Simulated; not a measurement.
# NaNbO3, BLYP: a self-consistent calculation at fixed positions

Program: an electronic-structure code (development build), plane waves with its own PAW datasets. The cell is strained, with displaced atoms. It was generated, and needn't be a real material.

## Input

Lengths are in Å, energies in eV and positions fractional. Keys for the starting density, mixing and convergence are left out.

```yaml
crystal:
  lattice:
    - [3.913014, -0.065194, 0.038535]
    - [-0.065194, 4.004468, -0.074989]
    - [0.038535, -0.074989, 3.825174]
  atoms:
    - { symbol: Na, position: [0.01241, 0.023862, 0.996723] }
    - { symbol: Nb, position: [0.497653, 0.495314, 0.49585] }
    - { symbol: O, position: [0.510768, 0.499171, 0.987515] }
    - { symbol: O, position: [0.974446, 0.498846, 0.479458] }
    - { symbol: O, position: [0.485316, 0.995341, 0.502079] }
kpoints:
  mp_grid: { grid: [5, 5, 5], shift: [0.5, 0.0, 0.0] }
magnetization:
  spin_polarized: false
scf:
  occupations: { method: fermi_dirac, width: 0.0216 }
  lower_state_search: "off"
hamiltonian:
  pseudopotentials: { kind: paw }
  xc: blyp
basis:
  ecutwfc: 420
```

## Result

- Free energy: -7767.8967 eV per cell, -1553.5793 eV per atom (its zero depends on the PAW datasets)
- Energy extrapolated to zero smearing: -7767.8967 eV per cell
- Valence electrons: 40
- k-points at the start of the run: 63
- Spin: not polarised

Electrons near each atom are the smooth valence density's integral over a sphere (radii in Å: Na 1.40, Nb 1.40, O 0.95). The spheres may overlap, only waves up to 11 Å⁻¹ are summed, and the values aren't ionic charges.

| Atom | Electrons |
|---|---|
| Na 1 | 8.24 |
| Nb 2 | 12.31 |
| O 3 | 5.86 |
| O 4 | 5.82 |
| O 5 | 5.77 |

Long-wave Fourier components of the smooth valence density, as the integral over the cell of the density times exp(-iG·r), in electrons:

| h k l | d, Å | Re | Im |
|---|---|---|---|
| 0 1 0 | 4.001 | -6.41 | -1.26 |
| 1 0 0 | 3.911 | -6.28 | 0.02 |
| 0 0 1 | 3.823 | -6.06 | -0.25 |
| 1 -1 0 | 2.843 | 8.36 | -0.91 |
| 0 1 -1 | 2.817 | 8.15 | -1.47 |
| 1 0 1 | 2.760 | 8.28 | -1.09 |
| 1 1 0 | 2.752 | 8.05 | -2.71 |
| 0 1 1 | 2.713 | 7.95 | -0.35 |
| 1 0 -1 | 2.708 | 8.00 | 0.23 |
| 1 -1 1 | 2.327 | 11.9 | 1.75 |
| 1 1 -1 | 2.247 | 11.6 | -1.38 |
| 1 -1 -1 | 2.238 | 11.7 | 0.31 |
| 1 1 1 | 2.220 | 11.4 | -0.02 |
| 0 2 0 | 2.000 | 18.1 | -1.09 |

This state isn't known to be the ground state.
